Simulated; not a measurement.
# Cl8Te4O4, r2SCAN: a self-consistent calculation at fixed positions

Program: an electronic-structure code (development build), plane waves with its own PAW datasets. The cell is a known structure type with other elements put in, at an estimated volume. It was generated, and needn't be a real material.

## Input

Lengths are in Å, energies in eV and positions fractional. Keys for the starting density, mixing and convergence are left out.

```yaml
crystal:
  lattice:
    - [6.38012, 0.0, 0.0]
    - [0.0, 9.592747, 0.0]
    - [-0.665428, 0.0, 6.105565]
  atoms:
    - { symbol: Cl, position: [0.688, 0.061, 0.007] }
    - { symbol: Cl, position: [0.312, 0.561, 0.993] }
    - { symbol: Cl, position: [0.717, 0.316, 0.65] }
    - { symbol: Cl, position: [0.283, 0.816, 0.35] }
    - { symbol: Te, position: [0.3545, 0.1464, 0.5114] }
    - { symbol: Te, position: [0.6455, 0.6464, 0.4886] }
    - { symbol: O, position: [0.222, 0.348, 0.597] }
    - { symbol: O, position: [0.778, 0.848, 0.403] }
    - { symbol: Cl, position: [0.457, 0.257, 0.221] }
    - { symbol: Cl, position: [0.543, 0.757, 0.779] }
    - { symbol: Te, position: [0.0418, 0.4081, 0.875] }
    - { symbol: Te, position: [0.9582, 0.9081, 0.125] }
    - { symbol: Cl, position: [0.837, 0.571, 0.187] }
    - { symbol: Cl, position: [0.163, 0.071, 0.813] }
    - { symbol: O, position: [0.046, 0.121, 0.301] }
    - { symbol: O, position: [0.954, 0.621, 0.699] }
kpoints:
  mp_grid: { grid: [3, 2, 3], shift: [0.5, 0.0, 0.5] }
magnetization:
  spin_polarized: false
scf:
  occupations: { method: fermi_dirac }
  lower_state_search: "off"
hamiltonian:
  pseudopotentials: { kind: paw }
  xc: r2scan
basis:
  ecutwfc: 500
```

## Result

- Free energy: -38917.6961 eV per cell, -2432.3560 eV per atom (its zero depends on the PAW datasets)
- Energy extrapolated to zero smearing: -38917.6960 eV per cell
- Valence electrons: 144
- k-points at the start of the run: 10
- Spin: not polarised

Electrons near each atom are the smooth valence density's integral over a sphere (radii in Å: Cl 1.28, Te 1.40, O 0.95). The spheres may overlap, only waves up to 11 Å⁻¹ are summed, and the values aren't ionic charges.

| Atom | Electrons |
|---|---|
| Cl 1 | 6.26 |
| Cl 2 | 6.26 |
| Cl 3 | 6.22 |
| Cl 4 | 6.22 |
| Te 5 | 13.93 |
| Te 6 | 13.93 |
| O 7 | 5.49 |
| O 8 | 5.49 |
| Cl 9 | 6.32 |
| Cl 10 | 6.32 |
| Te 11 | 13.77 |
| Te 12 | 13.77 |
| Cl 13 | 6.26 |
| Cl 14 | 6.26 |
| O 15 | 5.43 |
| O 16 | 5.43 |

Long-wave Fourier components of the smooth valence density, as its integral over the cell times exp(-iG·r), in electrons:

| h k l | d, Å | Re | Im |
|---|---|---|---|
| 1 0 0 | 6.343 | 10.3 | 0.00 |
| 0 0 1 | 6.106 | -9.18 | 0.00 |
| 1 1 0 | 5.291 | -23.9 | -5.97 |
| 1 -1 0 | 5.291 | 23.9 | -5.97 |
| 0 1 1 | 5.151 | 10.7 | -19.3 |
| 0 1 -1 | 5.151 | -10.7 | 19.3 |
| 0 2 0 | 4.796 | -3.01 | -8.72 |
| 1 0 -1 | 4.658 | 17.4 | 0.00 |
| 1 1 -1 | 4.190 | 3.94 | 34.4 |
| 1 -1 -1 | 4.190 | -3.94 | 34.4 |
| 1 0 1 | 4.178 | 29.0 | 0.00 |
| 1 1 1 | 3.831 | 26.3 | 1.16 |
| 1 -1 1 | 3.831 | -26.3 | 1.16 |
| 1 2 0 | 3.826 | 22.2 | 20.5 |

This state isn't known to be the ground state.
